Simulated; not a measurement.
# Sn4Ir2, LDA with spin-orbit coupling: a self-consistent calculation at fixed positions

Program: an electronic-structure code (development build), plane waves with its own PAW datasets. The cell is a known structure type with other elements put in, at an estimated volume. It was generated, and needn't be a real material.

## Input

Lengths are in Å, energies in eV and positions fractional. Keys for the starting density, mixing and convergence are left out.

```yaml
crystal:
  lattice:
    - [-3.24980213, 3.24980213, 2.86753224]
    - [3.24980213, -3.24980213, 2.86753224]
    - [3.24980213, 3.24980213, -2.86753224]
  atoms:
    - { symbol: Sn, position: [0.6605, 0.1605, 0.821] }
    - { symbol: Sn, position: [0.1605, 0.3395, 0.5] }
    - { symbol: Sn, position: [0.3395, 0.8395, 0.179] }
    - { symbol: Sn, position: [0.8395, 0.6605, 0.5] }
    - { symbol: Ir, position: [0.25, 0.25, 0.0], spin: 1, spin_axis: [0.59991, 0.59991, -0.52935] }
    - { symbol: Ir, position: [0.75, 0.75, 0.0], spin: 1, spin_axis: [0.59991, 0.59991, -0.52935] }
kpoints:
  mp_grid: { grid: [4, 4, 4], shift: [0.0, 0.0, 0.0] }
magnetization:
  noncollinear: true
  spin_orbit: true
scf:
  occupations: { method: fermi_dirac }
hamiltonian:
  pseudopotentials: { kind: paw_fr }
  xc: lda
basis:
  ecutwfc: 420
```

## Result

- Free energy: -46915.6506 eV per cell, -7819.2751 eV per atom (its zero depends on the PAW datasets)
- Energy extrapolated to zero smearing: -46915.6161 eV per cell
- Valence electrons: 90
- k-points at the start of the run: 24
- Spin: spinor wavefunctions, with every site's spin moment under 0.01 μB

Electrons near each atom are the smooth valence density's integral over a sphere (radii in Å: Sn 1.40, Ir 1.40). The spheres may overlap, only waves up to 11 Å⁻¹ are summed, and the values aren't ionic charges.

| Atom | Electrons |
|---|---|
| Sn 1 | 12.33 |
| Sn 2 | 12.33 |
| Sn 3 | 12.33 |
| Sn 4 | 12.33 |
| Ir 5 | 16.01 |
| Ir 6 | 16.01 |

Long-wave Fourier components of the smooth valence density, as the integral over the cell of the density times exp(-iG·r), in electrons:

| h k l | d, Å | Re | Im |
|---|---|---|---|
| 0 0 1 | 4.596 | 14.5 | 0.00 |
| 1 -1 0 | 4.596 | 14.5 | 0.00 |
| 1 -1 1 | 3.250 | 6.53 | 0.00 |
| 1 -1 -1 | 3.250 | 6.53 | 0.00 |
| 1 1 -1 | 2.868 | 12.2 | 0.00 |
| 0 1 1 | 2.593 | 21.7 | 0.00 |
| 0 1 -2 | 2.593 | -21.7 | 0.00 |
| 1 0 1 | 2.593 | -21.7 | 0.00 |
| 1 0 -2 | 2.593 | 21.7 | 0.00 |
| 1 -2 0 | 2.593 | -21.7 | 0.00 |
| 1 -2 1 | 2.593 | 21.7 | 0.00 |
| 2 -1 0 | 2.593 | 21.7 | 0.00 |
| 2 -1 -1 | 2.593 | -21.7 | 0.00 |
| 0 2 -1 | 2.433 | -23.2 | 0.00 |

This state isn't known to be the ground state.
